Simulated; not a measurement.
# Sn4Cd8Bi4In4, a composed functional: a self-consistent calculation at fixed positions

Program: an electronic-structure code (development build), plane waves with its own PAW datasets. The cell is a stack of two films. It was generated, and needn't be a real material.

## Input

Lengths are in Å, energies in eV and positions fractional. Keys for the starting density, mixing and convergence are left out.

```yaml
crystal:
  lattice:
    - [5.124373, -0.066573, -0.056758]
    - [-0.065031, 4.74026, -0.012784]
    - [-0.283533, -0.065373, 25.032066]
  atoms:
    - { symbol: Sn, position: [0.466464, 0.142526, 0.041071] }
    - { symbol: Sn, position: [0.96624, 0.655565, 0.186735] }
    - { symbol: Sn, position: [0.464384, 0.1574, 0.337192] }
    - { symbol: Sn, position: [0.933398, 0.645905, 0.482707] }
    - { symbol: Cd, position: [0.437037, 0.667937, 0.114082] }
    - { symbol: Cd, position: [0.951903, 0.130301, 0.260854] }
    - { symbol: Cd, position: [0.42726, 0.624828, 0.410018] }
    - { symbol: Cd, position: [0.962808, 0.169168, 0.559548] }
    - { symbol: Cd, position: [0.977355, 0.155884, 0.111735] }
    - { symbol: Cd, position: [0.417148, 0.641903, 0.257771] }
    - { symbol: Cd, position: [0.922566, 0.161623, 0.407021] }
    - { symbol: Cd, position: [0.458882, 0.638719, 0.560148] }
    - { symbol: Bi, position: [0.974346, 0.675111, 0.659953] }
    - { symbol: Bi, position: [0.944039, 0.690023, 0.846003] }
    - { symbol: Bi, position: [0.4351, 0.910183, 0.748773] }
    - { symbol: Bi, position: [0.44509, 0.901613, 0.945048] }
    - { symbol: In, position: [0.438631, 0.278949, 0.656694] }
    - { symbol: In, position: [0.470543, 0.308026, 0.84579] }
    - { symbol: In, position: [0.976075, 0.294784, 0.755217] }
    - { symbol: In, position: [0.970239, 0.29657, 0.94389] }
kpoints:
  mp_grid: { grid: [4, 4, 1], shift: [0.5, 0.5, 0.0] }
magnetization:
  spin_polarized: false
scf:
  occupations: { method: fermi_dirac }
  lower_state_search: "off"
hamiltonian:
  pseudopotentials: { kind: paw }
  xc: { exchange: { rpw86: 0.36, b88: 0.64 }, correlation: lda }
basis:
  ecutwfc: 420
```

## Result

- Free energy: -164100.3581 eV per cell, -8205.0179 eV per atom (its zero depends on the PAW datasets)
- Energy extrapolated to zero smearing: -164100.2059 eV per cell
- Valence electrons: 328
- k-points at the start of the run: 8
- Spin: not polarised

Electrons near each atom are the smooth valence density's integral over a sphere (radii in Å: Sn 1.40, Cd 1.40, Bi 1.40, In 1.40). The spheres may overlap, only waves up to 11 Å⁻¹ are summed, and the values aren't ionic charges.

| Atom | Electrons |
|---|---|
| Sn 1 | 12.31 |
| Sn 2 | 12.27 |
| Sn 3 | 12.25 |
| Sn 4 | 12.22 |
| Cd 5 | 18.70 |
| Cd 6 | 18.69 |
| Cd 7 | 18.70 |
| Cd 8 | 18.68 |
| Cd 9 | 18.70 |
| Cd 10 | 18.69 |
| Cd 11 | 18.71 |
| Cd 12 | 18.67 |
| Bi 13 | 12.87 |
| Bi 14 | 12.90 |
| Bi 15 | 12.91 |
| Bi 16 | 12.95 |
| In 17 | 11.46 |
| In 18 | 11.46 |
| In 19 | 11.50 |
| In 20 | 11.40 |

Long-wave Fourier components of the smooth valence density, as its integral over the cell times exp(-iG·r), in electrons:

| h k l | d, Å | Re | Im |
|---|---|---|---|
| 0 0 1 | 25.027 | -17.7 | -19.0 |
| 0 0 2 | 12.514 | -5.93 | -7.98 |
| 0 0 3 | 8.342 | -13.5 | -0.79 |
| 0 0 4 | 6.257 | -16.8 | -7.01 |
| 1 0 0 | 5.122 | 3.29 | -10.5 |
| 1 0 -1 | 5.040 | -8.70 | -7.42 |
| 0 0 5 | 5.005 | -4.02 | 3.07 |
| 1 0 1 | 4.996 | -12.7 | -6.58 |
| 1 0 -2 | 4.778 | 0.80 | 16.1 |
| 0 1 0 | 4.739 | -5.35 | -8.43 |
| 1 0 2 | 4.703 | -10.6 | -4.47 |
| 0 1 -1 | 4.661 | 14.7 | -2.04 |
| 0 1 1 | 4.651 | 22.1 | -12.0 |
| 0 1 -2 | 4.440 | -11.5 | -9.62 |

This state isn't known to be the ground state.
